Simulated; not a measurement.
# Sr2F2Bi2S4, r2SCAN: a self-consistent calculation at fixed positions

Program: an electronic-structure code (development build), plane waves with its own PAW datasets. The cell matches entry 4336114 of the Crystallography Open Database, at 1.047 times its volume per atom.

## Input

Lengths are in Å, energies in eV and positions fractional. Keys for the starting density, mixing and convergence are left out.

```yaml
crystal:
  lattice:
    - [4.141492, 0.0, 0.0]
    - [0.0, 4.141492, 0.0]
    - [0.0, 0.0, 14.025635]
  atoms:
    - { symbol: Sr, position: [0.25, 0.25, 0.1025] }
    - { symbol: Sr, position: [0.75, 0.75, 0.8975] }
    - { symbol: F, position: [0.75, 0.25, 0.0] }
    - { symbol: F, position: [0.25, 0.75, 0.0] }
    - { symbol: Bi, position: [0.25, 0.25, 0.6286] }
    - { symbol: Bi, position: [0.75, 0.75, 0.3714] }
    - { symbol: S, position: [0.25, 0.25, 0.379] }
    - { symbol: S, position: [0.75, 0.75, 0.621] }
    - { symbol: S, position: [0.25, 0.25, 0.811] }
    - { symbol: S, position: [0.75, 0.75, 0.189] }
kpoints:
  mp_grid: { grid: [4, 4, 2], shift: [0.5, 0.5, 0.0] }
magnetization:
  spin_polarized: false
scf:
  occupations: { method: fermi_dirac }
  lower_state_search: "off"
hamiltonian:
  pseudopotentials: { kind: paw }
  xc: r2scan
basis:
  ecutwfc: 500
```

## Result

- Free energy: -37188.9968 eV per cell, -3718.8997 eV per atom (its zero depends on the PAW datasets)
- Energy extrapolated to zero smearing: -37188.9964 eV per cell
- Valence electrons: 88
- k-points at the start of the run: 6
- Spin: not polarised

Electrons near each atom are the smooth valence density's integral over a sphere (radii in Å: Sr 1.40, F 0.96, Bi 1.40, S 1.32). The spheres may overlap, only waves up to 11 Å⁻¹ are summed, and the values aren't ionic charges.

| Atom | Electrons |
|---|---|
| Sr 1 | 7.99 |
| Sr 2 | 7.99 |
| F 3 | 6.75 |
| F 4 | 6.75 |
| Bi 5 | 12.58 |
| Bi 6 | 12.58 |
| S 7 | 5.22 |
| S 8 | 5.22 |
| S 9 | 5.32 |
| S 10 | 5.32 |

Long-wave Fourier components of the smooth valence density, as its integral over the cell times exp(-iG·r), in electrons:

| h k l | d, Å | Re | Im |
|---|---|---|---|
| 0 0 1 | 14.026 | 5.16 | 0.00 |
| 0 0 2 | 7.013 | 9.90 | 0.00 |
| 0 0 3 | 4.675 | 22.0 | 0.00 |
| 0 1 1 | 3.972 | 8.95 | 0.00 |
| 0 1 -1 | 3.972 | -8.95 | 0.00 |
| 1 0 1 | 3.972 | 8.95 | 0.00 |
| 1 0 -1 | 3.972 | -8.95 | 0.00 |
| 0 1 2 | 3.566 | -17.4 | 0.00 |
| 0 1 -2 | 3.566 | 17.4 | 0.00 |
| 1 0 2 | 3.566 | -17.4 | 0.00 |
| 1 0 -2 | 3.566 | 17.4 | 0.00 |
| 0 0 4 | 3.506 | -21.4 | 0.00 |
| 0 1 3 | 3.100 | -4.95 | 0.00 |
| 0 1 -3 | 3.100 | 4.95 | 0.00 |

This state isn't known to be the ground state.
